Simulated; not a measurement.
# N2Bi2Ca6, a composed functional: a self-consistent calculation at fixed positions

Program: an electronic-structure code (development build), plane waves with its own PAW datasets. The cell is strained, with displaced atoms. It was generated, and needn't be a real material.

## Input

Lengths are in Å, energies in eV and positions fractional. Keys for the starting density, mixing and convergence are left out.

```yaml
crystal:
  lattice:
    - [4.831472, 0.007446, -4.804718]
    - [-0.005782, 4.808579, -0.013228]
    - [4.826425, -0.01901, 4.799671]
  atoms:
    - { symbol: "N", position: [0.985775, 0.494691, 0.526728] }
    - { symbol: "N", position: [0.488521, 0.517593, 0.985373] }
    - { symbol: Bi, position: [0.992496, 0.977981, 0.026928] }
    - { symbol: Bi, position: [0.517801, 0.026821, 0.458591] }
    - { symbol: Ca, position: [0.266448, 0.496479, 0.76032] }
    - { symbol: Ca, position: [0.733341, 0.502643, 0.258711] }
    - { symbol: Ca, position: [0.987925, 0.03, 0.493438] }
    - { symbol: Ca, position: [0.487582, 0.010398, 0.998264] }
    - { symbol: Ca, position: [0.244129, 0.472909, 0.253023] }
    - { symbol: Ca, position: [0.703619, 0.488552, 0.735054] }
kpoints:
  mp_grid: { grid: [3, 4, 3], shift: [0.5, 0.0, 0.0] }
magnetization:
  spin_polarized: false
scf:
  occupations: { method: fermi_dirac }
  lower_state_search: "off"
hamiltonian:
  pseudopotentials: { kind: paw }
  xc: { exchange: { rpbe: 0.72, b88: 0.28 }, correlation: pbesol }
basis:
  ecutwfc: 420
```

## Result

- Free energy: -36603.2111 eV per cell, -3660.3211 eV per atom (its zero depends on the PAW datasets)
- Energy extrapolated to zero smearing: -36603.2094 eV per cell
- Valence electrons: 100
- k-points at the start of the run: 19
- Spin: not polarised

Electrons near each atom are the smooth valence density's integral over a sphere (radii in Å: N 1.02, Bi 1.40, Ca 1.40). The spheres may overlap, only waves up to 11 Å⁻¹ are summed, and the values aren't ionic charges.

| Atom | Electrons |
|---|---|
| N 1 | 4.75 |
| N 2 | 4.86 |
| Bi 3 | 13.05 |
| Bi 4 | 13.13 |
| Ca 5 | 8.68 |
| Ca 6 | 8.59 |
| Ca 7 | 8.63 |
| Ca 8 | 8.61 |
| Ca 9 | 8.56 |
| Ca 10 | 8.67 |

Long-wave Fourier components of the smooth valence density, as its integral over the cell times exp(-iG·r), in electrons:

| h k l | d, Å | Re | Im |
|---|---|---|---|
| 1 0 0 | 6.814 | -3.77 | 1.81 |
| 0 0 1 | 6.806 | -0.57 | -4.65 |
| 1 0 1 | 4.829 | -0.98 | -5.58 |
| 0 1 0 | 4.809 | -1.63 | -3.81 |
| 1 0 -1 | 4.802 | -2.32 | -2.60 |
| 0 1 -1 | 3.938 | 1.70 | 10.3 |
| 1 1 0 | 3.933 | 2.39 | 3.46 |
| 1 -1 0 | 3.925 | 3.82 | -0.08 |
| 0 1 1 | 3.917 | 0.34 | -1.13 |
| 1 -1 1 | 3.411 | 12.9 | 0.06 |
| 1 1 -1 | 3.407 | 12.0 | -2.24 |
| 2 0 0 | 3.407 | 14.5 | -1.86 |
| 0 0 2 | 3.403 | 11.9 | 2.12 |
| 1 1 1 | 3.403 | 13.0 | 4.89 |

This state isn't known to be the ground state.
